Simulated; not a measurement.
# Cu6N2Be2Li2P2, r2SCAN: a self-consistent calculation at fixed positions

Program: an electronic-structure code (development build), plane waves with its own PAW datasets. The cell is a stack of two films. It was generated, and needn't be a real material.

## Input

Lengths are in Å, energies in eV and positions fractional. Keys for the starting density, mixing and convergence are left out.

```yaml
crystal:
  lattice:
    - [3.675211, 0.027972, 0.012958]
    - [-0.027972, -3.735099, 0.019475]
    - [0.049712, -0.074712, 14.741449]
  atoms:
    - { symbol: Cu, position: [0.517011, 0.566408, 0.209337] }
    - { symbol: Cu, position: [0.507717, 0.565487, 0.492595] }
    - { symbol: Cu, position: [0.005517, 0.063053, 0.213891] }
    - { symbol: Cu, position: [0.019504, 0.068427, 0.490699] }
    - { symbol: Cu, position: [0.534392, 0.075582, 0.069741] }
    - { symbol: Cu, position: [0.523701, 0.057141, 0.34935] }
    - { symbol: "N", position: [0.515014, 0.067834, 0.211678] }
    - { symbol: "N", position: [0.510944, 0.062932, 0.488592] }
    - { symbol: Be, position: [0.072635, 0.808436, 0.918931] }
    - { symbol: Be, position: [0.571373, 0.335296, 0.923634] }
    - { symbol: Li, position: [0.077435, 0.326417, 0.786763] }
    - { symbol: Li, position: [0.587693, 0.825493, 0.658301] }
    - { symbol: P, position: [0.077123, 0.318271, 0.606817] }
    - { symbol: P, position: [0.586316, 0.826474, 0.832241] }
kpoints:
  mp_grid: { grid: [5, 5, 2], shift: [0.0, 0.5, 0.0] }
magnetization:
  spin_polarized: false
scf:
  occupations: { method: fermi_dirac, width: 0.0295 }
  lower_state_search: "off"
hamiltonian:
  pseudopotentials: { kind: paw }
  xc: r2scan
basis:
  ecutwfc: 500
```

## Result

- Free energy: -42668.3449 eV per cell, -3047.7389 eV per atom (its zero depends on the PAW datasets)
- Energy extrapolated to zero smearing: -42668.3355 eV per cell
- Valence electrons: 144
- k-points at the start of the run: 26
- Spin: not polarised

Electrons near each atom are the smooth valence density's integral over a sphere (radii in Å: Cu 1.40, N 1.02, Be 1.31, Li 1.40, P 1.39). The spheres may overlap, only waves up to 11 Å⁻¹ are summed, and the values aren't ionic charges.

| Atom | Electrons |
|---|---|
| Cu 1 | 19.16 |
| Cu 2 | 19.28 |
| Cu 3 | 19.31 |
| Cu 4 | 19.76 |
| Cu 5 | 18.30 |
| Cu 6 | 18.54 |
| N 7 | 5.16 |
| N 8 | 5.11 |
| Be 9 | 1.68 |
| Be 10 | 1.74 |
| Li 11 | 2.71 |
| Li 12 | 2.76 |
| P 13 | 4.82 |
| P 14 | 4.66 |

Long-wave Fourier components of the smooth valence density, as its integral over the cell times exp(-iG·r), in electrons:

| h k l | d, Å | Re | Im |
|---|---|---|---|
| 0 0 1 | 14.741 | -25.2 | -52.5 |
| 0 0 2 | 7.370 | 7.35 | -10.4 |
| 0 0 3 | 4.913 | -43.3 | 5.03 |
| 0 1 0 | 3.735 | 35.9 | -15.9 |
| 0 0 4 | 3.685 | 34.7 | 9.60 |
| 1 0 0 | 3.675 | -38.6 | 6.61 |
| 0 1 1 | 3.629 | -7.63 | -21.9 |
| 0 1 -1 | 3.611 | 11.0 | 21.3 |
| 1 0 1 | 3.572 | 0.66 | 26.0 |
| 1 0 -1 | 3.560 | -7.90 | -18.6 |
| 0 1 2 | 3.345 | 1.97 | -0.40 |
| 0 1 -2 | 3.317 | 4.94 | -7.38 |
| 1 0 2 | 3.298 | -4.69 | -2.95 |
| 1 0 -2 | 3.280 | -5.90 | 0.69 |

This state isn't known to be the ground state.
